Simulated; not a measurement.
# Cl6Sc2Rb2, a composed functional: a self-consistent calculation at fixed positions

Program: an electronic-structure code (development build), plane waves with its own PAW datasets. The cell is a known structure type with other elements put in, at an estimated volume. It was generated, and needn't be a real material.

## Input

Lengths are in Å, energies in eV and positions fractional. Keys for the starting density, mixing and convergence are left out.

```yaml
crystal:
  lattice:
    - [7.368213, 0.0, 0.0]
    - [-3.684107, 6.381063, 0.0]
    - [0.0, 0.0, 6.05998]
  atoms:
    - { symbol: Cl, position: [0.1611, 0.8389, 0.25] }
    - { symbol: Cl, position: [0.3222, 0.1611, 0.75] }
    - { symbol: Cl, position: [0.1611, 0.3222, 0.25] }
    - { symbol: Cl, position: [0.8389, 0.1611, 0.75] }
    - { symbol: Cl, position: [0.6778, 0.8389, 0.25] }
    - { symbol: Cl, position: [0.8389, 0.6778, 0.75] }
    - { symbol: Sc, position: [0.0, 0.0, 0.0] }
    - { symbol: Sc, position: [0.0, 0.0, 0.5] }
    - { symbol: Rb, position: [0.3333, 0.6667, 0.75] }
    - { symbol: Rb, position: [0.6666, 0.3333, 0.25] }
kpoints:
  mp_grid: { grid: [3, 3, 3], shift: [0.0, 0.0, 0.0] }
magnetization:
  spin_polarized: false
scf:
  occupations: { method: cold, width: 0.2467 }
  lower_state_search: "off"
hamiltonian:
  pseudopotentials: { kind: paw }
  xc: { exchange: r2scan, correlation: pbe }
basis:
  ecutwfc: 500
```

## Result

- Free energy: -17360.8878 eV per cell, -1736.0888 eV per atom (its zero depends on the PAW datasets)
- Energy extrapolated to zero smearing: -17360.8970 eV per cell
- Valence electrons: 82
- k-points at the start of the run: 8
- Spin: not polarised

Electrons near each atom are the smooth valence density's integral over a sphere (radii in Å: Cl 1.28, Sc 1.40, Rb 1.40). The spheres may overlap, only waves up to 11 Å⁻¹ are summed, and the values aren't ionic charges.

| Atom | Electrons |
|---|---|
| Cl 1 | 6.31 |
| Cl 2 | 6.31 |
| Cl 3 | 6.31 |
| Cl 4 | 6.31 |
| Cl 5 | 6.31 |
| Cl 6 | 6.31 |
| Sc 7 | 9.69 |
| Sc 8 | 9.69 |
| Rb 9 | 7.44 |
| Rb 10 | 7.44 |

Long-wave Fourier components of the smooth valence density, as its integral over the cell times exp(-iG·r), in electrons:

| h k l | d, Å | Re | Im |
|---|---|---|---|
| 0 1 0 | 6.381 | 19.2 | 0.00 |
| 1 -1 0 | 6.381 | 19.2 | 0.00 |
| 1 0 0 | 6.381 | 19.2 | 0.00 |
| 0 1 1 | 4.394 | -2.02 | 0.00 |
| 0 1 -1 | 4.394 | 2.02 | 0.00 |
| 1 -1 1 | 4.394 | -2.02 | 0.00 |
| 1 -1 -1 | 4.394 | 2.02 | 0.00 |
| 1 0 1 | 4.394 | 2.02 | 0.00 |
| 1 0 -1 | 4.394 | -2.02 | 0.00 |
| 1 -2 0 | 3.684 | 16.3 | 0.00 |
| 1 1 0 | 3.684 | 16.3 | 0.00 |
| 2 -1 0 | 3.684 | 16.3 | 0.01 |
| 0 2 0 | 3.191 | -2.45 | 0.00 |
| 2 -2 0 | 3.191 | -2.45 | 0.00 |

This state isn't known to be the ground state.
